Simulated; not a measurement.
# Bi2O4ClGd, r2SCAN: a self-consistent calculation at fixed positions

Program: an electronic-structure code (development build), plane waves with its own PAW datasets. The cell is a slab in vacuum. It was generated, and needn't be a real material.

## Input

Lengths are in Å, energies in eV and positions fractional. Keys for the starting density, mixing and convergence are left out.

```yaml
crystal:
  lattice:
    - [9.452929, 0.0, 0.0]
    - [0.052836, 3.69825, 0.0]
    - [0.0, 0.0, 18.94631094]
  atoms:
    - { symbol: Bi, position: [0.712337, 0.557397, 0.54864451] }
    - { symbol: Bi, position: [0.276919, 0.532481, 0.55136385] }
    - { symbol: O, position: [0.812392, 0.513077, 0.46332244] }
    - { symbol: O, position: [0.819405, 0.086515, 0.54758009] }
    - { symbol: O, position: [0.153489, 0.411241, 0.44887604] }
    - { symbol: O, position: [0.176712, 0.075543, 0.54145276] }
    - { symbol: Cl, position: [0.516774, 0.03496, 0.45425685] }
    - { symbol: Gd, position: [0.00555, 0.012539, 0.44863615] }
kpoints:
  mp_grid: { grid: [2, 5, 1], shift: [0.0, 0.5, 0.0] }
magnetization:
  spin_polarized: false
scf:
  occupations: { method: fermi_dirac, width: 0.0211 }
hamiltonian:
  pseudopotentials: { kind: paw }
  xc: r2scan
efield:
  axis: 3
  dipole_correction: true
basis:
  ecutwfc: 500
```

## Result

- Free energy: -37517.2403 eV per cell, -4689.6550 eV per atom (its zero depends on the PAW datasets)
- Energy extrapolated to zero smearing: -37517.2347 eV per cell
- Valence electrons: 79
- k-points at the start of the run: 6
- Spin: not polarised

Electrons near each atom are the smooth valence density's integral over a sphere (radii in Å: Bi 1.40, O 0.95, Cl 1.28, Gd 1.40). The spheres may overlap, only waves up to 11 Å⁻¹ are summed, and the values aren't ionic charges.

| Atom | Electrons |
|---|---|
| Bi 1 | 13.18 |
| Bi 2 | 12.81 |
| O 3 | 5.74 |
| O 4 | 5.73 |
| O 5 | 5.66 |
| O 6 | 5.77 |
| Cl 7 | 6.13 |
| Gd 8 | 15.82 |

Long-wave Fourier components of the smooth valence density, as its integral over the cell times exp(-iG·r), in electrons:

| h k l | d, Å | Re | Im |
|---|---|---|---|
| 0 0 1 | 18.946 | -74.3 | 1.48 |
| 0 0 2 | 9.473 | 61.3 | -2.54 |
| 1 0 0 | 9.452 | 15.1 | 0.76 |
| 1 0 1 | 8.458 | -14.6 | -5.83 |
| 1 0 -1 | 8.458 | -14.0 | 4.11 |
| 1 0 2 | 6.691 | 12.5 | 10.2 |
| 1 0 -2 | 6.691 | 11.5 | -7.96 |
| 0 0 3 | 6.315 | -42.8 | 2.97 |
| 1 0 3 | 5.251 | -9.09 | -13.2 |
| 1 0 -3 | 5.251 | -8.07 | 10.3 |
| 0 0 4 | 4.737 | 22.4 | -2.82 |
| 2 0 0 | 4.726 | -13.8 | -4.90 |
| 2 0 1 | 4.585 | 12.0 | -7.60 |
| 2 0 -1 | 4.585 | 14.2 | 16.7 |

This state isn't known to be the ground state.
